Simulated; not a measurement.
# BiEr, r2SCAN +U: a self-consistent calculation at fixed positions

Program: an electronic-structure code (development build), plane waves with its own PAW datasets. The cell is a slab in vacuum. It was generated, and needn't be a real material.

## Input

Lengths are in Å, energies in eV and positions fractional. Keys for the starting density, mixing and convergence are left out.

```yaml
crystal:
  lattice:
    - [4.410047, 0.0, 0.0]
    - [0.062868, 6.230017, 0.0]
    - [0.0, 0.0, 17.0642499]
  atoms:
    - { symbol: Bi, position: [0.778337, 0.242486, 0.49811741] }
    - { symbol: Er, position: [0.74152, 0.747984, 0.50188259] }
kpoints:
  mp_grid: { grid: [4, 3, 1], shift: [0.0, 0.5, 0.0] }
magnetization:
  spin_polarized: false
scf:
  occupations: { method: gaussian, width: 0.0806 }
hamiltonian:
  pseudopotentials: { kind: paw }
  xc: r2scan
  hubbard:
    projectors: all-electron-ortho-atomic
    sites: [{ species: Er, l: f, u_eff: 6.82 }]
efield:
  axis: 3
  dipole_correction: true
basis:
  ecutwfc: 500
```

## Result

- Free energy: -24505.6090 eV per cell, -12252.8045 eV per atom (its zero depends on the PAW datasets)
- Energy extrapolated to zero smearing: -24505.6052 eV per cell
- Valence electrons: 37
- k-points at the start of the run: 7
- Spin: not polarised

Electrons near each atom are the smooth valence density's integral over a sphere (radii in Å: Bi 1.40, Er 1.40). The spheres may overlap, only waves up to 11 Å⁻¹ are summed, and the values aren't ionic charges.

| Atom | Electrons |
|---|---|
| Bi 1 | 12.82 |
| Er 2 | 19.93 |

Eigenvalues of the Hubbard occupation matrices (for one spin):

- Er 2 4f: 0.00 1.00 1.00 1.00 1.00 1.00 1.00

Long-wave Fourier components of the smooth valence density, as its integral over the cell times exp(-iG·r), in electrons:

| h k l | d, Å | Re | Im |
|---|---|---|---|
| 0 0 1 | 17.064 | -36.3 | 0.08 |
| 0 0 2 | 8.532 | 34.2 | -0.16 |
| 0 1 0 | 6.230 | 0.38 | 6.21 |
| 0 1 1 | 5.852 | -0.73 | -6.31 |
| 0 1 -1 | 5.852 | 0.00 | -6.30 |
| 0 0 3 | 5.688 | -31.4 | 0.24 |
| 0 1 2 | 5.032 | 1.02 | 6.55 |
| 0 1 -2 | 5.032 | -0.36 | 6.52 |
| 1 0 0 | 4.410 | 1.02 | 28.2 |
| 1 0 1 | 4.270 | -1.07 | -27.9 |
| 1 0 -1 | 4.270 | -0.90 | -27.8 |
| 0 0 4 | 4.266 | 28.2 | -0.33 |
| 0 1 3 | 4.201 | -1.26 | -6.82 |
| 0 1 -3 | 4.201 | 0.69 | -6.77 |

This state isn't known to be the ground state.
